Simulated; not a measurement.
# BaB2O5Cu, a composed functional: a self-consistent calculation at fixed positions

Program: an electronic-structure code (development build), plane waves with its own PAW datasets. The cell is strained, with displaced atoms. It was generated, and needn't be a real material.

## Input

Lengths are in Å, energies in eV and positions fractional. Keys for the starting density, mixing and convergence are left out.

```yaml
crystal:
  lattice:
    - [3.191355, 4.593352, 0.049614]
    - [3.196456, -4.596962, -0.093505]
    - [0.445086, -0.061891, -3.977591]
  atoms:
    - { symbol: Ba, position: [0.982575, 0.951851, 0.997833] }
    - { symbol: B, position: [0.499927, 0.882737, 0.585369] }
    - { symbol: B, position: [0.14004, 0.517009, 0.437289] }
    - { symbol: O, position: [0.221749, 0.76214, 0.519711] }
    - { symbol: O, position: [0.516901, 0.067749, 0.702499] }
    - { symbol: O, position: [0.947476, 0.481418, 0.241858] }
    - { symbol: O, position: [0.649136, 0.741611, 0.543525] }
    - { symbol: O, position: [0.233579, 0.34715, 0.467906] }
    - { symbol: Cu, position: [0.592659, 0.397332, 0.494411] }
kpoints:
  mp_grid: { grid: [4, 4, 5], shift: [0.5, 0.5, 0.0] }
magnetization:
  spin_polarized: false
scf:
  occupations: { method: fermi_dirac }
  lower_state_search: "off"
hamiltonian:
  pseudopotentials: { kind: paw }
  xc: { exchange: pbe, correlation: pbe }
basis:
  ecutwfc: 420
```

## Result

- Free energy: -15728.2614 eV per cell, -1747.5846 eV per atom (its zero depends on the PAW datasets)
- Energy extrapolated to zero smearing: -15728.1961 eV per cell
- Valence electrons: 65
- k-points at the start of the run: 40
- Spin: not polarised

Electrons near each atom are the smooth valence density's integral over a sphere (radii in Å: Ba 1.40, B 1.15, O 0.95, Cu 1.40). The spheres may overlap, only waves up to 11 Å⁻¹ are summed, and the values aren't ionic charges.

| Atom | Electrons |
|---|---|
| Ba 1 | 7.37 |
| B 2 | 6.22 |
| B 3 | 6.37 |
| O 4 | 6.00 |
| O 5 | 6.13 |
| O 6 | 5.88 |
| O 7 | 5.91 |
| O 8 | 5.99 |
| Cu 9 | 19.16 |

Long-wave Fourier components of the smooth valence density, as the integral over the cell of the density times exp(-iG·r), in electrons:

| h k l | d, Å | Re | Im |
|---|---|---|---|
| 1 0 0 | 5.226 | -10.3 | 4.38 |
| 0 1 0 | 5.214 | -11.4 | -3.09 |
| 1 -1 0 | 4.593 | 1.62 | -11.9 |
| 0 0 1 | 3.973 | -30.3 | 0.51 |
| 0 1 1 | 3.351 | 15.3 | 15.5 |
| 1 0 1 | 3.292 | 19.5 | -11.7 |
| 1 1 0 | 3.172 | 5.23 | 2.84 |
| 1 -1 -1 | 3.052 | -1.39 | 7.82 |
| 1 0 -1 | 3.048 | 19.4 | 8.60 |
| 0 1 -1 | 2.999 | 18.1 | -6.23 |
| 1 -1 1 | 2.960 | -1.77 | 7.48 |
| 2 -1 0 | 2.760 | 4.92 | 14.7 |
| 1 -2 0 | 2.755 | 5.06 | 11.2 |
| 1 1 1 | 2.635 | -8.77 | -0.52 |

This state isn't known to be the ground state.
